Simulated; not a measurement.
# Hg2CuHf, a composed functional: a self-consistent calculation at fixed positions

Program: an electronic-structure code (development build), plane waves with its own PAW datasets. The cell is strained, with displaced atoms. It was generated, and needn't be a real material.

## Input

Lengths are in Å, energies in eV and positions fractional. Keys for the starting density, mixing and convergence are left out.

```yaml
crystal:
  lattice:
    - [-0.029076, 3.481901, 3.536229]
    - [3.546367, -0.065544, 3.572697]
    - [3.454079, 3.426081, 0.026745]
  atoms:
    - { symbol: Hg, position: [0.988779, 0.926635, 0.165808] }
    - { symbol: Hg, position: [0.731913, 0.857369, 0.677481] }
    - { symbol: Cu, position: [0.53626, 0.51221, 0.552097] }
    - { symbol: Hf, position: [0.275327, 0.228295, 0.280561] }
kpoints:
  mp_grid: { grid: [3, 3, 3], shift: [0, 0, 0] }
magnetization:
  spin_polarized: false
scf:
  occupations: { method: fermi_dirac }
hamiltonian:
  pseudopotentials: { kind: paw }
  xc:
    exchange: pbe
    correlation: pbe
    exx: [{ coeff: 0.304, omega: 1.19 }, { coeff: 0.07 }]
basis:
  ecutwfc: 420
```

## Result

The hybrid ran on the mesh above. Its free energy and density were then corrected to a 5×4×5 mesh, by adding the change that a PBE run showed between the two meshes.

- Free energy: -49971.4885 eV per cell, -12492.8721 eV per atom (its zero depends on the PAW datasets)
- Valence electrons: 85
- k-points at the start of the run: 14
- Spin: not polarised

Electrons near each atom are the smooth valence density's integral over a sphere (radii in Å: Hg 1.40, Cu 1.40, Hf 1.40). The spheres may overlap, only waves up to 11 Å⁻¹ are summed, and the values aren't ionic charges.

| Atom | Electrons |
|---|---|
| Hg 1 | 19.28 |
| Hg 2 | 19.19 |
| Cu 3 | 18.37 |
| Hf 4 | 23.68 |

Long-wave Fourier components of the smooth valence density, as its integral over the cell times exp(-iG·r), in electrons:

| h k l | d, Å | Re | Im |
|---|---|---|---|
| 0 1 0 | 4.132 | 9.82 | -0.15 |
| 1 0 0 | 4.076 | -5.62 | -0.12 |
| 1 1 1 | 4.030 | 2.81 | 6.85 |
| 0 0 1 | 3.990 | -18.2 | -14.0 |
| 1 1 0 | 3.541 | -3.88 | 10.4 |
| 0 1 1 | 3.513 | -6.54 | -9.78 |
| 1 0 1 | 3.485 | -8.36 | -20.8 |
| 1 -1 0 | 2.518 | 44.8 | -2.97 |
| 1 2 1 | 2.516 | 43.2 | -17.8 |
| 0 1 -1 | 2.487 | 32.1 | 9.09 |
| 2 1 1 | 2.481 | 42.3 | -19.8 |
| 1 0 -1 | 2.472 | 42.3 | 7.57 |
| 1 1 2 | 2.432 | 30.7 | -23.1 |
| 0 2 1 | 2.150 | -9.97 | 12.2 |

This state isn't known to be the ground state.
